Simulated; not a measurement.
# CdO, PBE: a self-consistent calculation at fixed positions

Program: an electronic-structure code (development build), plane waves with its own PAW datasets. The cell matches entry 1011051 of the Crystallography Open Database, at 0.977 times its volume per atom.

## Input

Lengths are in Å, energies in eV and positions fractional. Keys for the starting density, mixing and convergence are left out.

```yaml
crystal:
  lattice:
    - [0.0, 2.346558, 2.346558]
    - [2.346558, 0.0, 2.346558]
    - [2.346558, 2.346558, 0.0]
  atoms:
    - { symbol: Cd, position: [0.0, 0.0, 0.0], spin: 0.5 }
    - { symbol: O, position: [0.5, 0.5, 0.5], spin: 0.5 }
kpoints:
  mp_grid: { grid: [7, 7, 7], shift: [0.0, 0.0, 0.0] }
magnetization:
  spin_polarized: true
scf:
  occupations: { method: fermi_dirac, width: 0.0226 }
hamiltonian:
  pseudopotentials: { kind: paw }
  xc: pbe
basis:
  ecutwfc: 420
total_charge: -1.0
```

## Result

- Free energy: -8804.9306 eV per cell, -4402.4653 eV per atom (its zero depends on the PAW datasets)
- Energy extrapolated to zero smearing: -8804.9285 eV per cell
- Valence electrons: 27
- k-points at the start of the run: 20
- Spin: collinear
- Total spin moment of the cell: about 0.1 μB

Electrons near each atom are the smooth valence density's integral over a sphere (radii in Å: Cd 1.40, O 0.95). The spheres may overlap, only waves up to 11 Å⁻¹ are summed, and the values aren't ionic charges. The spin moments are the program's own, from other spheres that don't overlap.

| Atom | Electrons | Spin moment, μB |
|---|---|---|
| Cd 1 | 19.19 | 0.01 |
| O 2 | 5.76 | 0.03 |

Long-wave Fourier components of the smooth valence density, as its integral over the cell times exp(-iG·r), in electrons:

| h k l | d, Å | Re | Im |
|---|---|---|---|
| 0 0 1 | 2.710 | 8.33 | 0.00 |
| 0 1 0 | 2.710 | 8.33 | 0.00 |
| 1 0 0 | 2.710 | 8.33 | 0.00 |
| 1 1 1 | 2.710 | 8.33 | 0.00 |
| 0 1 1 | 2.347 | 14.8 | 0.00 |
| 1 0 1 | 2.347 | 14.8 | 0.00 |
| 1 1 0 | 2.347 | 14.8 | 0.00 |
| 0 1 -1 | 1.659 | 9.33 | 0.00 |
| 1 0 -1 | 1.659 | 9.33 | 0.00 |
| 1 1 2 | 1.659 | 9.33 | 0.00 |
| 1 -1 0 | 1.659 | 9.33 | 0.00 |
| 1 2 1 | 1.659 | 9.33 | 0.00 |
| 2 1 1 | 1.659 | 9.33 | 0.00 |
| 0 1 2 | 1.415 | 3.63 | 0.00 |

This state isn't known to be the ground state.
